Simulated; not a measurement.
# Nb2La3H6, a composed functional +U: a self-consistent calculation at fixed positions

Program: an electronic-structure code (development build), plane waves with its own PAW datasets. The cell is a known structure type with other elements put in, then strained and with its atoms displaced. It was generated, and needn't be a real material.

## Input

Lengths are in Å, energies in eV and positions fractional. Keys for the starting density, mixing and convergence are left out.

```yaml
crystal:
  lattice:
    - [-0.14176, 4.03508, -0.045033]
    - [3.851775, -0.14176, 0.199573]
    - [1.360857, 2.058164, -9.525868]
  atoms:
    - { symbol: Nb, position: [0.419327, 0.4044, 0.187319] }
    - { symbol: Nb, position: [0.596547, 0.622643, 0.785121] }
    - { symbol: La, position: [0.01684, 0.029517, 0.997798] }
    - { symbol: La, position: [0.805936, 0.831806, 0.366647] }
    - { symbol: La, position: [0.188304, 0.19107, 0.634607] }
    - { symbol: H, position: [0.287728, 0.284206, 0.40237] }
    - { symbol: H, position: [0.72143, 0.692034, 0.602477] }
    - { symbol: H, position: [0.925044, 0.417615, 0.16675] }
    - { symbol: H, position: [0.458542, 0.924055, 0.161551] }
    - { symbol: H, position: [0.093083, 0.546984, 0.82726] }
    - { symbol: H, position: [0.576188, 0.109923, 0.837464] }
kpoints:
  mp_grid: { grid: [5, 5, 2], shift: [0.5, 0.0, 0.5] }
magnetization:
  spin_polarized: false
scf:
  occupations: { method: cold, width: 0.0386 }
  lower_state_search: "off"
hamiltonian:
  pseudopotentials: { kind: paw }
  xc:
    exchange: { pbe: { weight: 1.0, kappa: 0.512, mu: 0.2166 } }
    correlation: { pbe: { weight: 1.0, beta: 0.0705 } }
  hubbard: { projectors: atomic, sites: [{ species: Nb, l: d, u_eff: 0.8 }] }
basis:
  ecutwfc: 420
```

## Result

- Free energy: -27885.5083 eV per cell, -2535.0462 eV per atom (its zero depends on the PAW datasets)
- Energy extrapolated to zero smearing: -27885.5077 eV per cell
- Valence electrons: 65
- k-points at the start of the run: 25
- Spin: not polarised

Electrons near each atom are the smooth valence density's integral over a sphere (radii in Å: Nb 1.40, La 1.40, H 0.66). The spheres may overlap, only waves up to 11 Å⁻¹ are summed, and the values aren't ionic charges.

| Atom | Electrons |
|---|---|
| Nb 1 | 11.50 |
| Nb 2 | 11.59 |
| La 3 | 8.36 |
| La 4 | 8.32 |
| La 5 | 8.40 |
| H 6 | 0.65 |
| H 7 | 0.72 |
| H 8 | 0.68 |
| H 9 | 0.70 |
| H 10 | 0.68 |
| H 11 | 0.68 |

Eigenvalues of the Hubbard occupation matrices (for one spin):

- Nb 1 4d: 0.52 0.57 0.67 0.71 0.76
- Nb 2 4d: 0.54 0.59 0.68 0.70 0.75

Long-wave Fourier components of the smooth valence density, as its integral over the cell times exp(-iG·r), in electrons:

| h k l | d, Å | Re | Im |
|---|---|---|---|
| 0 0 1 | 9.564 | 4.46 | 0.88 |
| 0 0 2 | 4.782 | -11.6 | -2.71 |
| 1 0 1 | 3.954 | -2.67 | -0.87 |
| 1 0 0 | 3.927 | -5.26 | 0.28 |
| 0 1 0 | 3.831 | -3.38 | -0.65 |
| 0 1 1 | 3.683 | -4.69 | -1.64 |
| 0 1 -1 | 3.441 | 2.15 | -1.22 |
| 1 0 2 | 3.431 | 2.92 | 0.18 |
| 1 0 -1 | 3.378 | 0.34 | -1.28 |
| 0 0 3 | 3.188 | -1.61 | -2.95 |
| 0 1 2 | 3.144 | 1.51 | 0.36 |
| 1 -1 0 | 2.878 | 22.8 | 1.52 |
| 0 1 -2 | 2.856 | 20.9 | -4.39 |
| 1 -1 1 | 2.826 | -0.78 | 0.48 |

This state isn't known to be the ground state.
